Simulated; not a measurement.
# Bi4As3, a composed functional: a self-consistent calculation at fixed positions

Program: an electronic-structure code (development build), plane waves with its own PAW datasets. The cell is a known structure type with other elements put in, at an estimated volume. It was generated, and needn't be a real material.

## Input

Lengths are in Å, energies in eV and positions fractional. Keys for the starting density, mixing and convergence are left out.

```yaml
crystal:
  lattice:
    - [4.229282, 0.0, 0.0]
    - [-2.114641, 3.662667, 0.0]
    - [-2.114641, 1.220886, 13.267148]
  atoms:
    - { symbol: Bi, position: [0.71717, 0.28283, 0.1515] }
    - { symbol: Bi, position: [0.28283, 0.71717, 0.8485] }
    - { symbol: Bi, position: [0.146, 0.854, 0.438] }
    - { symbol: Bi, position: [0.854, 0.146, 0.562] }
    - { symbol: As, position: [0.0, 0.0, 0.0] }
    - { symbol: As, position: [0.42603, 0.57397, 0.2781] }
    - { symbol: As, position: [0.57397, 0.42603, 0.7219] }
kpoints:
  mp_grid: { grid: [5, 5, 2], shift: [0.0, 0.0, 0.5] }
magnetization:
  spin_polarized: false
scf:
  occupations: { method: cold, width: 0.0108 }
  lower_state_search: "off"
hamiltonian:
  pseudopotentials: { kind: paw }
  xc: { exchange: rpbe, correlation: lyp }
basis:
  ecutwfc: 420
```

## Result

- Free energy: -64169.3870 eV per cell, -9167.0553 eV per atom (its zero depends on the PAW datasets)
- Energy extrapolated to zero smearing: -64169.3869 eV per cell
- Valence electrons: 105
- k-points at the start of the run: 15
- Spin: not polarised

Electrons near each atom are the smooth valence density's integral over a sphere (radii in Å: Bi 1.40, As 1.40). The spheres may overlap, only waves up to 11 Å⁻¹ are summed, and the values aren't ionic charges.

| Atom | Electrons |
|---|---|
| Bi 1 | 12.72 |
| Bi 2 | 12.72 |
| Bi 3 | 12.89 |
| Bi 4 | 12.89 |
| As 5 | 13.80 |
| As 6 | 13.87 |
| As 7 | 13.87 |

Long-wave Fourier components of the smooth valence density, as its integral over the cell times exp(-iG·r), in electrons:

| h k l | d, Å | Re | Im |
|---|---|---|---|
| 0 0 1 | 13.267 | -0.45 | 0.00 |
| 0 0 2 | 6.634 | -2.04 | 0.00 |
| 0 0 3 | 4.422 | -4.49 | 0.00 |
| 0 1 0 | 3.647 | -1.23 | 0.00 |
| 1 0 0 | 3.647 | -1.23 | 0.00 |
| 1 -1 -1 | 3.647 | -1.23 | 0.00 |
| 0 1 1 | 3.602 | 2.57 | 0.00 |
| 1 0 -1 | 3.602 | 2.57 | 0.00 |
| 1 -1 0 | 3.602 | 2.58 | 0.00 |
| 0 1 -1 | 3.437 | 1.29 | 0.00 |
| 1 -1 -2 | 3.437 | 1.29 | 0.00 |
| 1 0 1 | 3.437 | 1.29 | 0.00 |
| 0 1 2 | 3.327 | 8.23 | 0.00 |
| 1 -1 1 | 3.327 | 8.22 | 0.00 |

This state isn't known to be the ground state.
